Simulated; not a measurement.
# Os2O4, r2SCAN +U with spin-orbit coupling: a self-consistent calculation at fixed positions

Program: an electronic-structure code (development build), plane waves with its own PAW datasets. The cell is a known structure type with other elements put in, at an estimated volume. It was generated, and needn't be a real material.

## Input

Lengths are in Å, energies in eV and positions fractional. Keys for the starting density, mixing and convergence are left out.

```yaml
crystal:
  lattice:
    - [4.55101231, 0.0, 0.0]
    - [0.0, 4.55101231, 0.0]
    - [0.0, 0.0, 2.99161557]
  atoms:
    - { symbol: Os, position: [0.0, 0.0, 0.0] }
    - { symbol: Os, position: [0.5, 0.5, 0.5] }
    - { symbol: O, position: [0.304, 0.304, 0.0] }
    - { symbol: O, position: [0.696, 0.696, 0.0] }
    - { symbol: O, position: [0.804, 0.196, 0.5] }
    - { symbol: O, position: [0.196, 0.804, 0.5] }
kpoints:
  mp_grid: { grid: [4, 4, 6], shift: [0.5, 0.5, 0.5] }
magnetization:
  noncollinear: true
  spin_orbit: true
scf:
  occupations: { method: fermi_dirac }
hamiltonian:
  pseudopotentials: { kind: paw_fr }
  xc: r2scan
  hubbard:
    projectors: all-electron-ortho-atomic
    sites: [{ species: Os, l: d, u_eff: 1.66 }]
basis:
  ecutwfc: 500
```

## Result

- Free energy: -25012.7945 eV per cell, -4168.7991 eV per atom (its zero depends on the PAW datasets)
- Energy extrapolated to zero smearing: -25012.7600 eV per cell
- Valence electrons: 56
- k-points at the start of the run: 9
- Spin: spinor wavefunctions, with every site's spin moment under 0.01 μB

Electrons near each atom are the smooth valence density's integral over a sphere (radii in Å: Os 1.40, O 0.95). The spheres may overlap, only waves up to 11 Å⁻¹ are summed, and the values aren't ionic charges.

| Atom | Electrons |
|---|---|
| Os 1 | 15.69 |
| Os 2 | 15.69 |
| O 3 | 5.88 |
| O 4 | 5.88 |
| O 5 | 5.88 |
| O 6 | 5.88 |

Eigenvalues of the Hubbard occupation matrices (spin and orbital together):

- Os 1 5d: 0.36 0.36 0.38 0.38 0.52 0.52 0.83 0.83 0.96 0.96
- Os 2 5d: 0.36 0.36 0.38 0.38 0.52 0.52 0.83 0.83 0.96 0.96

Long-wave Fourier components of the smooth valence density, as its integral over the cell times exp(-iG·r), in electrons:

| h k l | d, Å | Re | Im |
|---|---|---|---|
| 1 1 0 | 3.218 | 21.1 | 0.00 |
| 1 -1 0 | 3.218 | 21.1 | 0.00 |
| 0 1 1 | 2.500 | 9.44 | 0.00 |
| 0 1 -1 | 2.500 | 9.44 | 0.00 |
| 1 0 1 | 2.500 | 9.44 | 0.00 |
| 1 0 -1 | 2.500 | 9.44 | 0.00 |
| 0 2 0 | 2.276 | 1.92 | 0.00 |
| 2 0 0 | 2.276 | 1.92 | 0.00 |
| 1 1 1 | 2.191 | -11.9 | 0.00 |
| 1 1 -1 | 2.191 | -11.9 | 0.00 |
| 1 -1 1 | 2.191 | 11.9 | 0.00 |
| 1 -1 -1 | 2.191 | 11.9 | 0.00 |
| 1 2 0 | 2.035 | 7.43 | 0.00 |
| 1 -2 0 | 2.035 | -7.43 | 0.00 |

A later search on this cell and these settings reached a state 32 meV per atom lower, so the state above isn't the ground state.
